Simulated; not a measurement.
# Se6Tl6B2Si, PBE: a self-consistent calculation at fixed positions

Program: an electronic-structure code (development build), plane waves with its own PAW datasets. The cell is a crystal's, with a point defect. It was generated, and needn't be a real material.

## Input

Lengths are in Å, energies in eV and positions fractional. Keys for the starting density, mixing and convergence are left out.

```yaml
crystal:
  lattice:
    - [5.518763, -0.025374, 0.012193]
    - [-0.046197, 9.972999, 0.023343]
    - [-0.885503, 0.019839, 6.625439]
  atoms:
    - { symbol: Se, position: [0.692653, 0.24511, 0.430229] }
    - { symbol: Se, position: [0.300116, 0.757866, 0.552083] }
    - { symbol: Se, position: [0.250516, 0.067577, 0.161824] }
    - { symbol: Se, position: [0.753558, 0.57443, 0.817337] }
    - { symbol: Se, position: [0.751191, 0.92842, 0.824543] }
    - { symbol: Se, position: [0.225872, 0.406966, 0.191911] }
    - { symbol: Tl, position: [0.69477, 0.562803, 0.304628] }
    - { symbol: Tl, position: [0.249678, 0.06119, 0.695761] }
    - { symbol: Tl, position: [0.278591, 0.436533, 0.648326] }
    - { symbol: Tl, position: [0.694428, 0.948167, 0.346088] }
    - { symbol: Tl, position: [0.768965, 0.245362, 0.973066] }
    - { symbol: Tl, position: [0.178259, 0.726286, 0.010552] }
    - { symbol: B, position: [0.409339, 0.243085, 0.289266] }
    - { symbol: B, position: [0.559344, 0.745716, 0.719413] }
    - { symbol: Si, position: [0.160738, 0.246227, 0.42902] }
kpoints:
  mp_grid: { grid: [4, 2, 3], shift: [0.5, 0.5, 0.0] }
magnetization:
  spin_polarized: false
scf:
  occupations: { method: fermi_dirac }
  lower_state_search: "off"
hamiltonian:
  pseudopotentials: { kind: paw }
  xc: pbe
basis:
  ecutwfc: 420
```

## Result

- Free energy: -102424.9547 eV per cell, -6828.3303 eV per atom (its zero depends on the PAW datasets)
- Energy extrapolated to zero smearing: -102424.9108 eV per cell
- Valence electrons: 184
- k-points at the start of the run: 12
- Spin: not polarised

Electrons near each atom are the smooth valence density's integral over a sphere (radii in Å: Se 1.40, Tl 1.40, B 1.15, Si 1.40). The spheres may overlap, only waves up to 11 Å⁻¹ are summed, and the values aren't ionic charges.

| Atom | Electrons |
|---|---|
| Se 1 | 15.48 |
| Se 2 | 15.38 |
| Se 3 | 15.07 |
| Se 4 | 15.04 |
| Se 5 | 14.97 |
| Se 6 | 15.27 |
| Tl 7 | 11.17 |
| Tl 8 | 11.29 |
| Tl 9 | 11.33 |
| Tl 10 | 11.22 |
| Tl 11 | 11.19 |
| Tl 12 | 11.19 |
| B 13 | 3.82 |
| B 14 | 3.17 |
| Si 15 | 4.10 |

Long-wave Fourier components of the smooth valence density, as its integral over the cell times exp(-iG·r), in electrons:

| h k l | d, Å | Re | Im |
|---|---|---|---|
| 0 1 0 | 9.973 | 1.65 | -5.59 |
| 0 0 1 | 6.627 | -3.82 | -1.54 |
| 0 1 1 | 5.532 | -22.9 | 4.36 |
| 0 1 -1 | 5.508 | 24.6 | -0.09 |
| 1 0 0 | 5.472 | -12.7 | -2.86 |
| 0 2 0 | 4.986 | 6.52 | -2.23 |
| 1 -1 0 | 4.814 | -2.38 | 0.60 |
| 1 1 0 | 4.780 | -0.28 | -0.18 |
| 1 0 -1 | 4.518 | 28.7 | 1.02 |
| 1 -1 -1 | 4.131 | 8.93 | -9.24 |
| 1 1 -1 | 4.100 | -13.1 | -3.95 |
| 0 2 1 | 3.994 | 11.5 | -3.87 |
| 0 2 -1 | 3.975 | 8.34 | -9.37 |
| 1 0 1 | 3.973 | 5.88 | 6.07 |

This state isn't known to be the ground state.
